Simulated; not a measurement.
# O2Eu, PBE: a self-consistent calculation at fixed positions

Program: an electronic-structure code (development build), plane waves with its own PAW datasets. The cell is a crystal's, with a point defect. It was generated, and needn't be a real material.

## Input

Lengths are in Å, energies in eV and positions fractional. Keys for the starting density, mixing and convergence are left out.

```yaml
crystal:
  lattice:
    - [0.019918, 2.811713, 2.836726]
    - [2.891135, -0.005042, 2.861685]
    - [2.875227, 2.820765, 0.010866]
  atoms:
    - { symbol: O, position: [0.962533, 0.033965, 0.919451] }
    - { symbol: O, position: [0.253106, 0.212476, 0.259219] }
    - { symbol: Eu, position: [0.750941, 0.682729, 0.702319] }
kpoints:
  mp_grid: { grid: [6, 5, 6], shift: [0.0, 0.5, 0.5] }
magnetization:
  spin_polarized: false
scf:
  occupations: { method: fermi_dirac }
  lower_state_search: "off"
hamiltonian:
  pseudopotentials: { kind: paw }
  xc: pbe
basis:
  ecutwfc: 420
```

## Result

- Free energy: -9895.6744 eV per cell, -3298.5581 eV per atom (its zero depends on the PAW datasets)
- Energy extrapolated to zero smearing: -9895.3071 eV per cell
- Valence electrons: 29
- k-points at the start of the run: 90
- Spin: not polarised

Electrons near each atom are the smooth valence density's integral over a sphere (radii in Å: O 0.95, Eu 1.40). The spheres may overlap, only waves up to 11 Å⁻¹ are summed, and the values aren't ionic charges.

| Atom | Electrons |
|---|---|
| O 1 | 5.54 |
| O 2 | 5.41 |
| Eu 3 | 14.66 |

Long-wave Fourier components of the smooth valence density, as its integral over the cell times exp(-iG·r), in electrons:

| h k l | d, Å | Re | Im |
|---|---|---|---|
| 0 1 0 | 3.303 | 1.54 | 3.84 |
| 1 1 1 | 3.295 | 10.2 | -0.74 |
| 0 0 1 | 3.279 | 0.89 | 7.43 |
| 1 0 0 | 3.264 | 4.62 | 6.68 |
| 0 1 1 | 2.873 | -7.05 | -5.63 |
| 1 1 0 | 2.844 | -8.27 | -4.52 |
| 1 0 1 | 2.819 | -9.78 | 0.57 |
| 1 2 1 | 2.034 | 8.09 | 7.51 |
| 1 1 2 | 2.014 | 7.63 | 7.93 |
| 1 -1 0 | 2.011 | 10.9 | -1.88 |
| 1 0 -1 | 2.009 | 11.6 | -2.48 |
| 0 1 -1 | 2.007 | 10.9 | -0.41 |
| 2 1 1 | 1.997 | 9.45 | 6.26 |
| 0 2 1 | 1.734 | 5.49 | 0.34 |

This state isn't known to be the ground state.
